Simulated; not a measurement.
# Co2Sb2S2, r2SCAN: a self-consistent calculation at fixed positions

Program: an electronic-structure code (development build), plane waves with its own PAW datasets. The cell is strained, with displaced atoms. It was generated, and needn't be a real material.

## Input

Lengths are in Å, energies in eV and positions fractional. Keys for the starting density, mixing and convergence are left out.

```yaml
crystal:
  lattice:
    - [4.787762, 0.022971, 0.024964]
    - [0.027585, 5.735563, 0.027145]
    - [0.018484, 0.016736, 3.535359]
  atoms:
    - { symbol: Co, position: [0.284268, 0.001533, 0.999749] }
    - { symbol: Co, position: [0.722961, 0.502248, 0.489273] }
    - { symbol: Sb, position: [0.047732, 0.371817, 0.99549] }
    - { symbol: Sb, position: [0.956599, 0.868953, 0.493843] }
    - { symbol: S, position: [0.453723, 0.633132, 0.004957] }
    - { symbol: S, position: [0.54762, 0.13564, 0.513168] }
kpoints:
  mp_grid: { grid: [4, 3, 5], shift: [0.0, 0.0, 0.5] }
magnetization:
  spin_polarized: false
scf:
  occupations: { method: cold, width: 0.0434 }
  lower_state_search: "off"
hamiltonian:
  pseudopotentials: { kind: paw }
  xc: r2scan
basis:
  ecutwfc: 500
```

## Result

- Free energy: -25074.9655 eV per cell, -4179.1609 eV per atom (its zero depends on the PAW datasets)
- Energy extrapolated to zero smearing: -25074.9655 eV per cell
- Valence electrons: 76
- k-points at the start of the run: 31
- Spin: not polarised

Electrons near each atom are the smooth valence density's integral over a sphere (radii in Å: Co 1.39, Sb 1.40, S 1.32). The spheres may overlap, only waves up to 11 Å⁻¹ are summed, and the values aren't ionic charges.

| Atom | Electrons |
|---|---|
| Co 1 | 17.31 |
| Co 2 | 17.32 |
| Sb 3 | 13.34 |
| Sb 4 | 13.33 |
| S 5 | 5.56 |
| S 6 | 5.55 |

Long-wave Fourier components of the smooth valence density, as the integral over the cell of the density times exp(-iG·r), in electrons:

| h k l | d, Å | Re | Im |
|---|---|---|---|
| 0 1 0 | 5.735 | -0.22 | 0.17 |
| 1 0 0 | 4.787 | 8.69 | -0.14 |
| 1 1 0 | 3.693 | -3.71 | -21.8 |
| 1 -1 0 | 3.658 | 2.40 | -22.1 |
| 0 0 1 | 3.535 | 0.04 | -0.84 |
| 0 1 1 | 3.022 | 10.4 | -8.70 |
| 0 1 -1 | 2.997 | 9.06 | -10.0 |
| 0 2 0 | 2.868 | 23.2 | 11.6 |
| 1 0 1 | 2.858 | 0.29 | -30.5 |
| 1 0 -1 | 2.830 | -1.55 | -30.2 |
| 1 1 1 | 2.572 | -12.7 | -13.7 |
| 1 -1 1 | 2.545 | -12.9 | 12.8 |
| 1 -1 -1 | 2.540 | -10.9 | 14.1 |
| 1 1 -1 | 2.536 | -11.5 | -12.4 |

This state isn't known to be the ground state. Spin polarisation was switched off, and a magnetic state may lie much lower.
